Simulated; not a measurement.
# In4Sr2As4, a composed functional: a self-consistent calculation at fixed positions

Program: an electronic-structure code (development build), plane waves with its own PAW datasets. The cell is strained, with displaced atoms. It was generated, and needn't be a real material.

## Input

Lengths are in Å, energies in eV and positions fractional. Keys for the starting density, mixing and convergence are left out.

```yaml
crystal:
  lattice:
    - [2.051877, 3.831909, 0.055733]
    - [-2.095486, 3.857087, -0.030295]
    - [0.368994, 0.062995, 18.838488]
  atoms:
    - { symbol: In, position: [0.327417, 0.335559, 0.174647] }
    - { symbol: In, position: [0.663903, 0.662381, 0.673279] }
    - { symbol: In, position: [0.328013, 0.34497, 0.329633] }
    - { symbol: In, position: [0.666121, 0.664825, 0.829851] }
    - { symbol: Sr, position: [0.992927, 0.016555, 0.000881] }
    - { symbol: Sr, position: [0.01191, 0.999035, 0.500556] }
    - { symbol: As, position: [0.334794, 0.309698, 0.609165] }
    - { symbol: As, position: [0.659481, 0.678726, 0.107446] }
    - { symbol: As, position: [0.350306, 0.33199, 0.890023] }
    - { symbol: As, position: [0.652768, 0.690317, 0.392712] }
kpoints:
  mp_grid: { grid: [5, 5, 1], shift: [0.0, 0.0, 0.5] }
magnetization:
  spin_polarized: false
scf:
  occupations: { method: cold, width: 0.0642 }
  lower_state_search: "off"
hamiltonian:
  pseudopotentials: { kind: paw }
  xc: { exchange: r2scan, correlation: pbesol }
basis:
  ecutwfc: 500
```

## Result

- Free energy: -49095.9359 eV per cell, -4909.5936 eV per atom (its zero depends on the PAW datasets)
- Energy extrapolated to zero smearing: -49095.9359 eV per cell
- Valence electrons: 132
- k-points at the start of the run: 13
- Spin: not polarised

Electrons near each atom are the smooth valence density's integral over a sphere (radii in Å: In 1.40, Sr 1.40, As 1.40). The spheres may overlap, only waves up to 11 Å⁻¹ are summed, and the values aren't ionic charges.

| Atom | Electrons |
|---|---|
| In 1 | 11.34 |
| In 2 | 11.37 |
| In 3 | 11.37 |
| In 4 | 11.38 |
| Sr 5 | 8.01 |
| Sr 6 | 8.01 |
| As 7 | 14.17 |
| As 8 | 14.15 |
| As 9 | 14.17 |
| As 10 | 14.17 |

Long-wave Fourier components of the smooth valence density, as the integral over the cell of the density times exp(-iG·r), in electrons:

| h k l | d, Å | Re | Im |
|---|---|---|---|
| 0 0 1 | 18.826 | -0.14 | 0.25 |
| 0 0 2 | 9.413 | 2.66 | 0.47 |
| 0 0 3 | 6.276 | -0.18 | -0.24 |
| 0 0 4 | 4.707 | -47.5 | 0.24 |
| 1 1 0 | 3.844 | -30.5 | -0.77 |
| 1 1 1 | 3.772 | 4.72 | 1.14 |
| 0 0 5 | 3.765 | 0.33 | -1.88 |
| 1 1 -1 | 3.761 | -1.17 | 0.07 |
| 0 1 0 | 3.667 | -26.3 | 0.04 |
| 1 0 0 | 3.630 | -31.1 | -0.65 |
| 0 1 -1 | 3.621 | -1.26 | 0.10 |
| 1 0 1 | 3.591 | -3.27 | 1.07 |
| 0 1 1 | 3.577 | -1.60 | -0.31 |
| 1 1 2 | 3.568 | 13.4 | 0.63 |

This state isn't known to be the ground state.
